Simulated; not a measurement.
# Au2Sr2Sb2, r2SCAN: a self-consistent calculation at fixed positions

Program: an electronic-structure code (development build), plane waves with its own PAW datasets. The cell is strained, with displaced atoms. It was generated, and needn't be a real material.

## Input

Lengths are in Å, energies in eV and positions fractional. Keys for the starting density, mixing and convergence are left out.

```yaml
crystal:
  lattice:
    - [2.311556, 4.075465, 0.07168]
    - [-2.34571, 4.095184, 0.015558]
    - [0.104461, 0.093748, 8.775109]
  atoms:
    - { symbol: Au, position: [0.981657, 0.998786, 0.989949] }
    - { symbol: Au, position: [0.005971, 0.979133, 0.49763] }
    - { symbol: Sr, position: [0.334909, 0.328638, 0.231108] }
    - { symbol: Sr, position: [0.685418, 0.689625, 0.756113] }
    - { symbol: Sb, position: [0.34098, 0.368569, 0.756547] }
    - { symbol: Sb, position: [0.629747, 0.664987, 0.249979] }
kpoints:
  mp_grid: { grid: [5, 5, 2], shift: [0.0, 0.5, 0.5] }
magnetization:
  spin_polarized: false
scf:
  occupations: { method: fermi_dirac, width: 0.0553 }
  lower_state_search: "off"
hamiltonian:
  pseudopotentials: { kind: paw }
  xc: r2scan
basis:
  ecutwfc: 500
```

## Result

- Free energy: -46433.3857 eV per cell, -7738.8976 eV per atom (its zero depends on the PAW datasets)
- Energy extrapolated to zero smearing: -46433.3765 eV per cell
- Valence electrons: 88
- k-points at the start of the run: 25
- Spin: not polarised

Electrons near each atom are the smooth valence density's integral over a sphere (radii in Å: Au 1.40, Sr 1.40, Sb 1.40). The spheres may overlap, only waves up to 11 Å⁻¹ are summed, and the values aren't ionic charges.

| Atom | Electrons |
|---|---|
| Au 1 | 17.72 |
| Au 2 | 17.67 |
| Sr 3 | 8.33 |
| Sr 4 | 8.33 |
| Sb 5 | 13.30 |
| Sb 6 | 13.30 |

Long-wave Fourier components of the smooth valence density, as the integral over the cell of the density times exp(-iG·r), in electrons:

| h k l | d, Å | Re | Im |
|---|---|---|---|
| 0 0 1 | 8.772 | 1.94 | 0.90 |
| 0 0 2 | 4.386 | -6.07 | 2.22 |
| 1 1 0 | 4.085 | 15.5 | 4.16 |
| 0 1 0 | 4.061 | 10.7 | 3.69 |
| 1 0 0 | 4.030 | 9.83 | 0.26 |
| 1 1 1 | 3.734 | -11.9 | 1.04 |
| 1 0 1 | 3.707 | 5.30 | 4.19 |
| 0 1 -1 | 3.700 | -6.89 | -1.89 |
| 1 1 -1 | 3.673 | 10.5 | 1.41 |
| 0 1 1 | 3.671 | 5.68 | -2.88 |
| 1 0 -1 | 3.619 | -6.81 | -1.42 |
| 1 1 2 | 3.022 | 34.1 | 3.90 |
| 1 0 2 | 3.015 | 37.7 | 3.41 |
| 0 1 -2 | 2.995 | 38.4 | -1.53 |

This state isn't known to be the ground state.
